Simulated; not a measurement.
# Ag4NiB2S7, PBE: a self-consistent calculation at fixed positions

Program: an electronic-structure code (development build), plane waves with its own PAW datasets. The cell is a known structure type with other elements put in, then strained and with its atoms displaced. It was generated, and needn't be a real material.

## Input

Lengths are in Å, energies in eV and positions fractional. Keys for the starting density, mixing and convergence are left out.

```yaml
crystal:
  lattice:
    - [-0.007867, 5.439988, -0.006652]
    - [5.90528, -2.728546, 0.002925]
    - [1.265393, 0.008272, -8.189551]
  atoms:
    - { symbol: Ag, position: [0.722952, 0.425134, 0.854551] }
    - { symbol: Ag, position: [0.286898, 0.581882, 0.14219] }
    - { symbol: Ni, position: [0.984028, 0.996963, 0.001035] }
    - { symbol: Ag, position: [0.152456, 0.271833, 0.559134] }
    - { symbol: Ag, position: [0.884861, 0.722396, 0.438651] }
    - { symbol: B, position: [0.420032, 0.868883, 0.705823] }
    - { symbol: B, position: [0.562984, 0.146949, 0.291225] }
    - { symbol: S, position: [0.057153, 0.559515, 0.646926] }
    - { symbol: S, position: [0.49614, 0.429485, 0.347003] }
    - { symbol: S, position: [0.317014, 0.125926, 0.77718] }
    - { symbol: S, position: [0.205933, 0.878331, 0.223411] }
    - { symbol: S, position: [0.606063, 0.727895, 0.911003] }
    - { symbol: S, position: [0.886016, 0.270125, 0.096552] }
    - { symbol: S, position: [0.719137, 0.996355, 0.493706] }
kpoints:
  mp_grid: { grid: [4, 3, 3], shift: [0.0, 0.5, 0.5] }
magnetization:
  spin_polarized: false
scf:
  occupations: { method: fermi_dirac }
  lower_state_search: "off"
hamiltonian:
  pseudopotentials: { kind: paw }
  xc: pbe
basis:
  ecutwfc: 420
```

## Result

- Free energy: -42826.6641 eV per cell, -3059.0474 eV per atom (its zero depends on the PAW datasets)
- Energy extrapolated to zero smearing: -42826.5269 eV per cell
- Valence electrons: 142
- k-points at the start of the run: 19
- Spin: not polarised

Electrons near each atom are the smooth valence density's integral over a sphere (radii in Å: Ag 1.40, Ni 1.38, B 1.15, S 1.32). The spheres may overlap, only waves up to 11 Å⁻¹ are summed, and the values aren't ionic charges.

| Atom | Electrons |
|---|---|
| Ag 1 | 18.30 |
| Ag 2 | 18.36 |
| Ni 3 | 17.51 |
| Ag 4 | 18.41 |
| Ag 5 | 18.41 |
| B 6 | 2.33 |
| B 7 | 2.45 |
| S 8 | 5.52 |
| S 9 | 5.49 |
| S 10 | 5.44 |
| S 11 | 5.47 |
| S 12 | 5.37 |
| S 13 | 5.40 |
| S 14 | 5.37 |

Long-wave Fourier components of the smooth valence density, as its integral over the cell times exp(-iG·r), in electrons:

| h k l | d, Å | Re | Im |
|---|---|---|---|
| 0 0 1 | 8.189 | 3.83 | -0.68 |
| 0 1 0 | 5.832 | -13.8 | 0.43 |
| 0 1 1 | 5.136 | 22.0 | 0.65 |
| 1 -1 0 | 4.936 | 21.3 | -1.33 |
| 1 0 0 | 4.924 | 25.1 | -0.90 |
| 0 1 -1 | 4.441 | -15.5 | 1.46 |
| 1 0 1 | 4.350 | -18.4 | 3.63 |
| 1 -1 -1 | 4.349 | -18.1 | 3.51 |
| 1 -1 1 | 4.116 | 5.87 | 5.14 |
| 1 0 -1 | 4.101 | 6.59 | 3.90 |
| 0 0 2 | 4.095 | 24.2 | 0.00 |
| 0 1 2 | 3.622 | 8.97 | 0.35 |
| 1 0 2 | 3.257 | -10.6 | 1.23 |
| 1 -1 -2 | 3.253 | -10.5 | 2.29 |

This state isn't known to be the ground state.
